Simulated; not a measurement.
# Sn8Li8, PBE: a self-consistent calculation at fixed positions

Program: an electronic-structure code (development build), plane waves with its own PAW datasets. The cell is a known structure type with other elements put in, then strained and with its atoms displaced. It was generated, and needn't be a real material.

## Input

Lengths are in Å, energies in eV and positions fractional. Keys for the starting density, mixing and convergence are left out.

```yaml
crystal:
  lattice:
    - [-0.039253, -0.082828, 6.432003]
    - [5.419967, -5.558995, 3.252781]
    - [5.473415, 5.57319, -3.319044]
  atoms:
    - { symbol: Sn, position: [0.544494, 0.161359, 0.048778] }
    - { symbol: Sn, position: [0.210318, 0.44237, 0.15549] }
    - { symbol: Sn, position: [0.16048, 0.349619, 0.447691] }
    - { symbol: Sn, position: [0.993484, 0.056857, 0.331588] }
    - { symbol: Sn, position: [0.44974, 0.844118, 0.950227] }
    - { symbol: Sn, position: [0.791664, 0.550586, 0.842102] }
    - { symbol: Sn, position: [0.853273, 0.652499, 0.555426] }
    - { symbol: Sn, position: [0.01025, 0.938316, 0.651625] }
    - { symbol: Li, position: [0.952645, 0.188603, 0.96129] }
    - { symbol: Li, position: [0.651817, 0.538504, 0.190918] }
    - { symbol: Li, position: [0.699213, 0.306257, 0.543238] }
    - { symbol: Li, position: [0.503387, 0.958563, 0.309446] }
    - { symbol: Li, position: [0.046042, 0.80494, 0.046879] }
    - { symbol: Li, position: [0.337085, 0.467158, 0.796529] }
    - { symbol: Li, position: [0.30907, 0.691609, 0.44341] }
    - { symbol: Li, position: [0.496508, 0.047859, 0.694486] }
kpoints:
  mp_grid: { grid: [4, 3, 3], shift: [0.5, 0.0, 0.0] }
magnetization:
  spin_polarized: false
scf:
  occupations: { method: fermi_dirac }
  lower_state_search: "off"
hamiltonian:
  pseudopotentials: { kind: paw }
  xc: pbe
basis:
  ecutwfc: 420
```

## Result

- Free energy: -49835.2389 eV per cell, -3114.7024 eV per atom (its zero depends on the PAW datasets)
- Energy extrapolated to zero smearing: -49835.1865 eV per cell
- Valence electrons: 136
- k-points at the start of the run: 18
- Spin: not polarised

Electrons near each atom are the smooth valence density's integral over a sphere (radii in Å: Sn 1.40, Li 1.40). The spheres may overlap, only waves up to 11 Å⁻¹ are summed, and the values aren't ionic charges.

| Atom | Electrons |
|---|---|
| Sn 1 | 12.31 |
| Sn 2 | 12.31 |
| Sn 3 | 12.30 |
| Sn 4 | 12.27 |
| Sn 5 | 12.29 |
| Sn 6 | 12.28 |
| Sn 7 | 12.31 |
| Sn 8 | 12.28 |
| Li 9 | 2.46 |
| Li 10 | 2.46 |
| Li 11 | 2.46 |
| Li 12 | 2.45 |
| Li 13 | 2.48 |
| Li 14 | 2.50 |
| Li 15 | 2.48 |
| Li 16 | 2.45 |

Long-wave Fourier components of the smooth valence density, as its integral over the cell times exp(-iG·r), in electrons:

| h k l | d, Å | Re | Im |
|---|---|---|---|
| 0 0 1 | 7.765 | 0.61 | -0.55 |
| 0 1 0 | 7.747 | -1.29 | -0.29 |
| 1 1 -1 | 5.620 | -15.1 | -0.51 |
| 1 0 -1 | 5.567 | -16.1 | 0.41 |
| 0 1 -1 | 5.523 | 22.1 | -0.03 |
| 1 1 0 | 5.508 | -15.6 | 1.13 |
| 1 0 0 | 5.497 | 15.5 | -1.32 |
| 0 1 1 | 5.446 | -19.6 | -1.88 |
| 1 1 -2 | 3.967 | -48.3 | 1.57 |
| 1 2 -1 | 3.941 | 9.04 | 0.94 |
| 1 0 -2 | 3.934 | -8.42 | 1.08 |
| 1 2 0 | 3.888 | 48.2 | 0.07 |
| 1 -1 -1 | 3.887 | -47.6 | 1.77 |
| 0 0 2 | 3.883 | 15.8 | -1.31 |

This state isn't known to be the ground state.
